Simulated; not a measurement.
# B8Ir6Er2, PBE +U: a self-consistent calculation at fixed positions

Program: an electronic-structure code (development build), plane waves with its own PAW datasets. The cell is a known structure type with other elements put in, then strained and with its atoms displaced. It was generated, and needn't be a real material.

## Input

Lengths are in Å, energies in eV and positions fractional. Keys for the starting density, mixing and convergence are left out.

```yaml
crystal:
  lattice:
    - [7.381434, -0.046218, -0.23715]
    - [-3.730743, 6.577437, -0.045254]
    - [-0.107744, -0.085947, 3.504858]
  atoms:
    - { symbol: B, position: [0.413498, 0.457662, 0.233047] }
    - { symbol: B, position: [0.923957, 0.413322, 0.77421] }
    - { symbol: B, position: [0.525772, 0.93685, 0.232728] }
    - { symbol: B, position: [0.564197, 0.527722, 0.733574] }
    - { symbol: B, position: [0.0493, 0.613332, 0.225133] }
    - { symbol: B, position: [0.475361, 0.039316, 0.710425] }
    - { symbol: Ir, position: [0.069509, 0.333366, 0.25493] }
    - { symbol: Ir, position: [0.766829, 0.045551, 0.766714] }
    - { symbol: Ir, position: [0.6658, 0.730086, 0.219614] }
    - { symbol: Ir, position: [0.926391, 0.668977, 0.743011] }
    - { symbol: Ir, position: [0.247089, 0.934731, 0.239719] }
    - { symbol: Ir, position: [0.338303, 0.246986, 0.746675] }
    - { symbol: Er, position: [0.668392, 0.338595, 0.233123] }
    - { symbol: Er, position: [0.332318, 0.663636, 0.776374] }
    - { symbol: B, position: [0.987336, 0.013991, 0.962947] }
    - { symbol: B, position: [0.000294, 0.991175, 0.489286] }
kpoints:
  mp_grid: { grid: [3, 3, 5], shift: [0.5, 0.5, 0.5] }
magnetization:
  spin_polarized: false
scf:
  occupations: { method: fermi_dirac }
hamiltonian:
  pseudopotentials: { kind: paw }
  xc: pbe
  hubbard:
    projectors: all-electron-ortho-atomic
    sites: [{ species: Ir, l: d, u_eff: 0.65 }]
basis:
  ecutwfc: 420
```

## Result

- Free energy: -97030.5070 eV per cell, -6064.4067 eV per atom (its zero depends on the PAW datasets)
- Energy extrapolated to zero smearing: -97029.9507 eV per cell
- Valence electrons: 170
- k-points at the start of the run: 23
- Spin: not polarised

Electrons near each atom are the smooth valence density's integral over a sphere (radii in Å: B 1.15, Ir 1.40, Er 1.40). The spheres may overlap, only waves up to 11 Å⁻¹ are summed, and the values aren't ionic charges.

| Atom | Electrons |
|---|---|
| B 1 | 3.43 |
| B 2 | 3.33 |
| B 3 | 3.19 |
| B 4 | 3.52 |
| B 5 | 3.39 |
| B 6 | 3.19 |
| Ir 7 | 16.33 |
| Ir 8 | 16.65 |
| Ir 9 | 16.63 |
| Ir 10 | 16.69 |
| Ir 11 | 16.54 |
| Ir 12 | 16.58 |
| Er 13 | 20.61 |
| Er 14 | 20.61 |
| B 15 | 3.63 |
| B 16 | 3.24 |

Eigenvalues of the Hubbard occupation matrices (for one spin):

- Ir 7 5d: 0.72 0.75 0.78 0.80 0.85
- Ir 8 5d: 0.71 0.73 0.77 0.80 0.88
- Ir 9 5d: 0.71 0.74 0.79 0.81 0.83
- Ir 10 5d: 0.73 0.74 0.79 0.80 0.83
- Ir 11 5d: 0.72 0.73 0.79 0.79 0.85
- Ir 12 5d: 0.71 0.73 0.78 0.82 0.83

Long-wave Fourier components of the smooth valence density, as its integral over the cell times exp(-iG·r), in electrons:

| h k l | d, Å | Re | Im |
|---|---|---|---|
| 0 1 0 | 6.548 | -8.23 | 2.27 |
| 1 -1 0 | 6.463 | -2.68 | -1.54 |
| 1 0 0 | 6.383 | -5.92 | 0.79 |
| 1 -2 0 | 3.780 | 9.00 | 2.04 |
| 1 1 0 | 3.732 | 4.31 | -1.26 |
| 2 -1 0 | 3.685 | -0.98 | 4.80 |
| 0 0 1 | 3.496 | 7.64 | 0.29 |
| 0 2 0 | 3.274 | -20.5 | -0.29 |
| 2 -2 0 | 3.232 | -33.2 | 1.91 |
| 2 0 0 | 3.191 | -23.4 | 3.34 |
| 1 0 -1 | 3.174 | -14.7 | 1.03 |
| 0 1 -1 | 3.150 | 12.9 | 0.31 |
| 1 -1 -1 | 3.116 | 13.0 | 0.94 |
| 1 -1 1 | 3.036 | -14.8 | 4.63 |

This state isn't known to be the ground state.
